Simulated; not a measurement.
# As4Ge2Ni4, r2SCAN: a self-consistent calculation at fixed positions

Program: an electronic-structure code (development build), plane waves with its own PAW datasets. The cell is a known structure type with other elements put in, at an estimated volume. It was generated, and needn't be a real material.

## Input

Lengths are in Å, energies in eV and positions fractional. Keys for the starting density, mixing and convergence are left out.

```yaml
crystal:
  lattice:
    - [3.85654285, 0.0, 0.0]
    - [0.0, 3.85654285, 0.0]
    - [0.0, 0.0, 9.39597492]
  atoms:
    - { symbol: As, position: [0.75, 0.25, 0.5] }
    - { symbol: As, position: [0.25, 0.75, 0.5] }
    - { symbol: As, position: [0.25, 0.25, 0.8764] }
    - { symbol: As, position: [0.75, 0.75, 0.1236] }
    - { symbol: Ge, position: [0.25, 0.25, 0.2423] }
    - { symbol: Ge, position: [0.75, 0.75, 0.7577] }
    - { symbol: Ni, position: [0.75, 0.25, 0.0] }
    - { symbol: Ni, position: [0.25, 0.75, 0.0] }
    - { symbol: Ni, position: [0.25, 0.25, 0.6261] }
    - { symbol: Ni, position: [0.75, 0.75, 0.3739] }
kpoints:
  mp_grid: { grid: [5, 5, 2], shift: [0.0, 0.0, 0.0] }
magnetization:
  spin_polarized: false
scf:
  occupations: { method: fermi_dirac }
  lower_state_search: "off"
hamiltonian:
  pseudopotentials: { kind: paw }
  xc: r2scan
basis:
  ecutwfc: 500
```

## Result

- Free energy: -51443.4514 eV per cell, -5144.3451 eV per atom (its zero depends on the PAW datasets)
- Energy extrapolated to zero smearing: -51443.3717 eV per cell
- Valence electrons: 160
- k-points at the start of the run: 12
- Spin: not polarised

Electrons near each atom are the smooth valence density's integral over a sphere (radii in Å: As 1.40, Ge 1.40, Ni 1.38). The spheres may overlap, only waves up to 11 Å⁻¹ are summed, and the values aren't ionic charges.

| Atom | Electrons |
|---|---|
| As 1 | 14.65 |
| As 2 | 14.65 |
| As 3 | 14.68 |
| As 4 | 14.68 |
| Ge 5 | 12.66 |
| Ge 6 | 12.66 |
| Ni 7 | 18.30 |
| Ni 8 | 18.30 |
| Ni 9 | 18.40 |
| Ni 10 | 18.40 |

Long-wave Fourier components of the smooth valence density, as its integral over the cell times exp(-iG·r), in electrons:

| h k l | d, Å | Re | Im |
|---|---|---|---|
| 0 0 1 | 9.396 | 3.49 | 0.00 |
| 0 0 2 | 4.698 | 33.5 | 0.00 |
| 0 1 1 | 3.568 | 15.6 | 0.00 |
| 0 1 -1 | 3.568 | -15.6 | 0.00 |
| 1 0 1 | 3.568 | 15.6 | 0.00 |
| 1 0 -1 | 3.568 | -15.6 | 0.00 |
| 0 0 3 | 3.132 | 10.3 | 0.00 |
| 0 1 2 | 2.981 | -9.09 | 0.00 |
| 0 1 -2 | 2.981 | 9.09 | 0.00 |
| 1 0 2 | 2.981 | -9.09 | 0.00 |
| 1 0 -2 | 2.981 | 9.09 | 0.00 |
| 1 1 0 | 2.727 | -18.1 | 0.00 |
| 1 -1 0 | 2.727 | 18.1 | 0.00 |
| 1 1 1 | 2.619 | 11.1 | 0.00 |

This state isn't known to be the ground state.
